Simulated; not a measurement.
# HoO6C3H3, r2SCAN: a self-consistent calculation at fixed positions

Program: an electronic-structure code (development build), plane waves with its own PAW datasets. The cell is a known structure type with other elements put in, at an estimated volume. It was generated, and needn't be a real material.

## Input

Lengths are in Å, energies in eV and positions fractional. Keys for the starting density, mixing and convergence are left out.

```yaml
crystal:
  lattice:
    - [5.320445, 3.071759, 1.360874]
    - [-5.320445, 3.071759, 1.360874]
    - [0.0, -6.143517, 1.360874]
  atoms:
    - { symbol: Ho, position: [0.7992, 0.7993, 0.7992] }
    - { symbol: O, position: [0.21141, 0.21139, 0.4659] }
    - { symbol: O, position: [0.4659, 0.21141, 0.21139] }
    - { symbol: O, position: [0.21139, 0.4659, 0.21141] }
    - { symbol: O, position: [0.9155, 0.5133, 0.9155] }
    - { symbol: O, position: [0.9155, 0.9155, 0.5133] }
    - { symbol: O, position: [0.5133, 0.9155, 0.9155] }
    - { symbol: C, position: [0.18558, 0.64424, 0.18558] }
    - { symbol: C, position: [0.18558, 0.18558, 0.64424] }
    - { symbol: C, position: [0.64424, 0.18558, 0.18558] }
    - { symbol: H, position: [0.414154, 0.931407, 0.414154] }
    - { symbol: H, position: [0.414154, 0.414154, 0.931407] }
    - { symbol: H, position: [0.931407, 0.414154, 0.414154] }
kpoints:
  mp_grid: { grid: [5, 5, 5], shift: [0.5, 0.5, 0.5] }
magnetization:
  spin_polarized: false
scf:
  occupations: { method: fermi_dirac }
  lower_state_search: standard
hamiltonian:
  pseudopotentials: { kind: paw }
  xc: r2scan
basis:
  ecutwfc: 500
```

## Result

- Free energy: -15545.4382 eV per cell, -1195.8029 eV per atom (its zero depends on the PAW datasets)
- Energy extrapolated to zero smearing: -15545.2478 eV per cell
- Valence electrons: 72
- k-points at the start of the run: 63
- Spin: not polarised

Electrons near each atom are the smooth valence density's integral over a sphere (radii in Å: Ho 1.40, O 0.95, C 1.06, H 0.66). The spheres may overlap, only waves up to 11 Å⁻¹ are summed, and the values aren't ionic charges.

| Atom | Electrons |
|---|---|
| Ho 1 | 18.55 |
| O 2 | 5.98 |
| O 3 | 5.98 |
| O 4 | 5.98 |
| O 5 | 5.98 |
| O 6 | 5.98 |
| O 7 | 5.98 |
| C 8 | 5.59 |
| C 9 | 5.59 |
| C 10 | 5.59 |
| H 11 | 0.90 |
| H 12 | 0.91 |
| H 13 | 0.91 |

Long-wave Fourier components of the smooth valence density, as its integral over the cell times exp(-iG·r), in electrons:

| h k l | d, Å | Re | Im |
|---|---|---|---|
| 1 -1 0 | 5.320 | 15.4 | 0.01 |
| 0 1 -1 | 5.320 | 15.4 | -0.01 |
| 1 0 -1 | 5.320 | 15.4 | 0.00 |
| 0 1 0 | 3.733 | 5.60 | 6.06 |
| 1 0 0 | 3.733 | 5.60 | 6.07 |
| 0 0 1 | 3.733 | 5.60 | 6.07 |
| 1 -2 1 | 3.072 | -0.10 | -1.55 |
| 2 -1 -1 | 3.072 | -0.10 | 1.57 |
| 1 1 -2 | 3.072 | -0.10 | -1.57 |
| 1 1 -1 | 3.056 | -12.2 | 15.3 |
| 1 -1 1 | 3.056 | -12.3 | 15.3 |
| 1 -1 -1 | 3.056 | -12.2 | -15.3 |
| 2 -2 0 | 2.660 | 21.9 | 0.01 |
| 0 2 -2 | 2.660 | 21.9 | -0.02 |

This state isn't known to be the ground state.
